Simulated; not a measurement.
# Tb3Pb3SiGa2, PBE: a self-consistent calculation at fixed positions

Program: an electronic-structure code (development build), plane waves with its own PAW datasets. The cell is a known structure type with other elements put in, at an estimated volume. It was generated, and needn't be a real material.

## Input

Lengths are in Å, energies in eV and positions fractional. Keys for the starting density, mixing and convergence are left out.

```yaml
crystal:
  lattice:
    - [7.70665623, 0.0, 0.0]
    - [-3.85332812, 6.67416204, 0.0]
    - [0.0, 0.0, 4.71219526]
  atoms:
    - { symbol: Tb, position: [0.564, 0.0, 0.5], spin: 1.0 }
    - { symbol: Tb, position: [0.436, 0.436, 0.5], spin: -1.0 }
    - { symbol: Tb, position: [0.0, 0.564, 0.5], spin: 1.0 }
    - { symbol: Pb, position: [0.244, 0.0, 0.0] }
    - { symbol: Pb, position: [0.756, 0.756, 0.0] }
    - { symbol: Pb, position: [0.0, 0.244, 0.0] }
    - { symbol: Si, position: [0.0, 0.0, 0.5] }
    - { symbol: Ga, position: [0.3333, 0.6667, 0.0] }
    - { symbol: Ga, position: [0.6667, 0.3333, 0.0] }
kpoints:
  mp_grid: { grid: [3, 3, 4], shift: [0.0, 0.0, 0.0] }
magnetization:
  spin_polarized: true
scf:
  occupations: { method: fermi_dirac }
  lower_state_search: "off"
hamiltonian:
  pseudopotentials: { kind: paw }
  xc: pbe
basis:
  ecutwfc: 420
```

## Result

- Free energy: -73754.5303 eV per cell, -8194.9478 eV per atom (its zero depends on the PAW datasets)
- Valence electrons: 129
- Spin: collinear
- Total spin moment of the cell: about 5.9 μB

Electrons near each atom are the smooth valence density's integral over a sphere (radii in Å: Tb 1.40, Pb 1.40, Si 1.40, Ga 1.40). The spheres may overlap, only waves up to 11 Å⁻¹ are summed, and the values aren't ionic charges. The spin moments are the program's own, from other spheres that don't overlap.

| Atom | Electrons | Spin moment, μB |
|---|---|---|
| Tb 1 | 16.68 | 5.75 |
| Tb 2 | 16.68 | -5.75 |
| Tb 3 | 16.68 | 5.75 |
| Pb 4 | 12.09 | 0.00 |
| Pb 5 | 12.09 | 0.00 |
| Pb 6 | 12.09 | 0.00 |
| Si 7 | 3.00 | 0.00 |
| Ga 8 | 11.98 | 0.00 |
| Ga 9 | 11.98 | 0.00 |

Long-wave Fourier components of the smooth valence density, as its integral over the cell times exp(-iG·r), in electrons:

| h k l | d, Å | Re | Im |
|---|---|---|---|
| 1 0 0 | 6.674 | -9.89 | 0.00 |
| 0 1 0 | 6.674 | -9.89 | 0.00 |
| 1 -1 0 | 6.674 | -9.91 | 0.00 |
| 0 0 1 | 4.712 | 6.44 | 0.00 |
| 1 1 0 | 3.853 | -1.62 | 2.42 |
| 1 -2 0 | 3.853 | -1.62 | 2.42 |
| 2 -1 0 | 3.853 | -1.62 | -2.42 |
| 0 1 1 | 3.849 | 9.34 | 0.00 |
| 0 1 -1 | 3.849 | 9.34 | 0.00 |
| 1 0 1 | 3.849 | 9.34 | 0.00 |
| 1 0 -1 | 3.849 | 9.34 | 0.00 |
| 1 -1 1 | 3.849 | 9.33 | 0.00 |
| 1 -1 -1 | 3.849 | 9.33 | 0.00 |
| 2 0 0 | 3.337 | 13.1 | 0.00 |

This state isn't known to be the ground state. An open f shell has many self-consistent states, and a run often ends in a higher one.
